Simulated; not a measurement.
# Te3Ag, r2SCAN: a self-consistent calculation at fixed positions

Program: an electronic-structure code (development build), plane waves with its own PAW datasets. The cell is a known structure type with other elements put in, then strained and with its atoms displaced. It was generated, and needn't be a real material.

## Input

Lengths are in Å, energies in eV and positions fractional. Keys for the starting density, mixing and convergence are left out.

```yaml
crystal:
  lattice:
    - [4.373704, 0.012134, 0.016291]
    - [0.012134, 4.346608, -0.069786]
    - [0.023039, -0.098693, 6.30456]
  atoms:
    - { symbol: Te, position: [0.986484, 0.988084, 0.992841] }
    - { symbol: Te, position: [0.508146, 0.493472, 0.508658] }
    - { symbol: Te, position: [0.978846, 0.004534, 0.500704] }
    - { symbol: Ag, position: [0.500132, 0.499223, 0.000141] }
kpoints:
  mp_grid: { grid: [4, 4, 3], shift: [0.5, 0.5, 0.5] }
magnetization:
  spin_polarized: false
scf:
  occupations: { method: fermi_dirac }
  lower_state_search: "off"
hamiltonian:
  pseudopotentials: { kind: paw }
  xc: r2scan
basis:
  ecutwfc: 500
```

## Result

- Free energy: -28588.4721 eV per cell, -7147.1180 eV per atom (its zero depends on the PAW datasets)
- Energy extrapolated to zero smearing: -28588.4466 eV per cell
- Valence electrons: 67
- k-points at the start of the run: 24
- Spin: not polarised

Electrons near each atom are the smooth valence density's integral over a sphere (radii in Å: Te 1.40, Ag 1.40). The spheres may overlap, only waves up to 11 Å⁻¹ are summed, and the values aren't ionic charges.

| Atom | Electrons |
|---|---|
| Te 1 | 14.00 |
| Te 2 | 13.99 |
| Te 3 | 13.96 |
| Ag 4 | 17.86 |

Long-wave Fourier components of the smooth valence density, as the integral over the cell of the density times exp(-iG·r), in electrons:

| h k l | d, Å | Re | Im |
|---|---|---|---|
| 0 0 1 | 6.302 | 3.42 | 1.42 |
| 1 0 0 | 4.374 | -3.52 | 3.24 |
| 0 1 0 | 4.345 | -3.41 | 0.00 |
| 0 1 -1 | 3.631 | -3.37 | 1.53 |
| 1 0 1 | 3.606 | -3.39 | -1.07 |
| 1 0 -1 | 3.580 | -3.24 | -0.98 |
| 0 1 1 | 3.525 | -3.41 | 1.41 |
| 0 0 2 | 3.151 | 42.1 | -0.27 |
| 1 1 0 | 3.091 | 41.5 | 2.46 |
| 1 -1 0 | 3.074 | 41.3 | 0.67 |
| 1 1 -1 | 2.795 | 3.17 | -0.29 |
| 1 -1 1 | 2.793 | 3.35 | 0.32 |
| 1 1 1 | 2.757 | 3.04 | 1.48 |
| 1 -1 -1 | 2.733 | 3.26 | -1.45 |

This state isn't known to be the ground state.
